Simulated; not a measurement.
# Ir2NdPt2, a composed functional: a self-consistent calculation at fixed positions

Program: an electronic-structure code (development build), plane waves with its own PAW datasets. The cell is a known structure type with other elements put in, at an estimated volume. It was generated, and needn't be a real material.

## Input

Lengths are in Å, energies in eV and positions fractional. Keys for the starting density, mixing and convergence are left out.

```yaml
crystal:
  lattice:
    - [0.0, 4.237741, 0.0]
    - [4.237741, 0.0, 0.0]
    - [2.118871, 2.118871, -4.884587]
  atoms:
    - { symbol: Ir, position: [0.375, 0.375, 0.25] }
    - { symbol: Ir, position: [0.625, 0.625, 0.75] }
    - { symbol: Nd, position: [0.0, 0.0, 0.0] }
    - { symbol: Pt, position: [0.75, 0.25, 0.5] }
    - { symbol: Pt, position: [0.25, 0.75, 0.5] }
kpoints:
  mp_grid: { grid: [5, 5, 4], shift: [0.0, 0.0, 0.0] }
magnetization:
  spin_polarized: false
scf:
  occupations: { method: fermi_dirac }
  lower_state_search: standard
hamiltonian:
  pseudopotentials: { kind: paw }
  xc: { exchange: r2scan, correlation: pbesol }
basis:
  ecutwfc: 500
```

## Result

- Free energy: -56378.1559 eV per cell, -11275.6312 eV per atom (its zero depends on the PAW datasets)
- Energy extrapolated to zero smearing: -56377.9595 eV per cell
- Valence electrons: 84
- k-points at the start of the run: 51 (the crystal's symmetry wasn't imposed)
- Spin: not polarised

Electrons near each atom are the smooth valence density's integral over a sphere (radii in Å: Ir 1.40, Nd 1.40, Pt 1.40). The spheres may overlap, only waves up to 11 Å⁻¹ are summed, and the values aren't ionic charges.

| Atom | Electrons |
|---|---|
| Ir 1 | 16.50 |
| Ir 2 | 16.50 |
| Nd 3 | 11.51 |
| Pt 4 | 17.52 |
| Pt 5 | 17.52 |

Long-wave Fourier components of the smooth valence density, as its integral over the cell times exp(-iG·r), in electrons:

| h k l | d, Å | Re | Im |
|---|---|---|---|
| 0 0 1 | 4.885 | -19.3 | 0.00 |
| 0 1 1 | 3.888 | -8.77 | 0.00 |
| 1 0 1 | 3.888 | -8.77 | 0.00 |
| 0 1 0 | 3.888 | -8.77 | 0.00 |
| 1 0 0 | 3.888 | -8.77 | 0.00 |
| 1 -1 0 | 2.997 | 4.62 | 0.00 |
| 1 1 1 | 2.997 | 4.62 | 0.00 |
| 0 1 2 | 2.582 | 17.2 | 0.00 |
| 1 0 2 | 2.582 | 17.2 | 0.00 |
| 0 1 -1 | 2.582 | 17.2 | 0.00 |
| 1 0 -1 | 2.582 | 17.2 | 0.00 |
| 1 1 2 | 2.554 | 23.5 | 0.00 |
| 1 -1 1 | 2.554 | 23.5 | 0.00 |
| 1 -1 -1 | 2.554 | 23.5 | 0.00 |

This state isn't known to be the ground state.
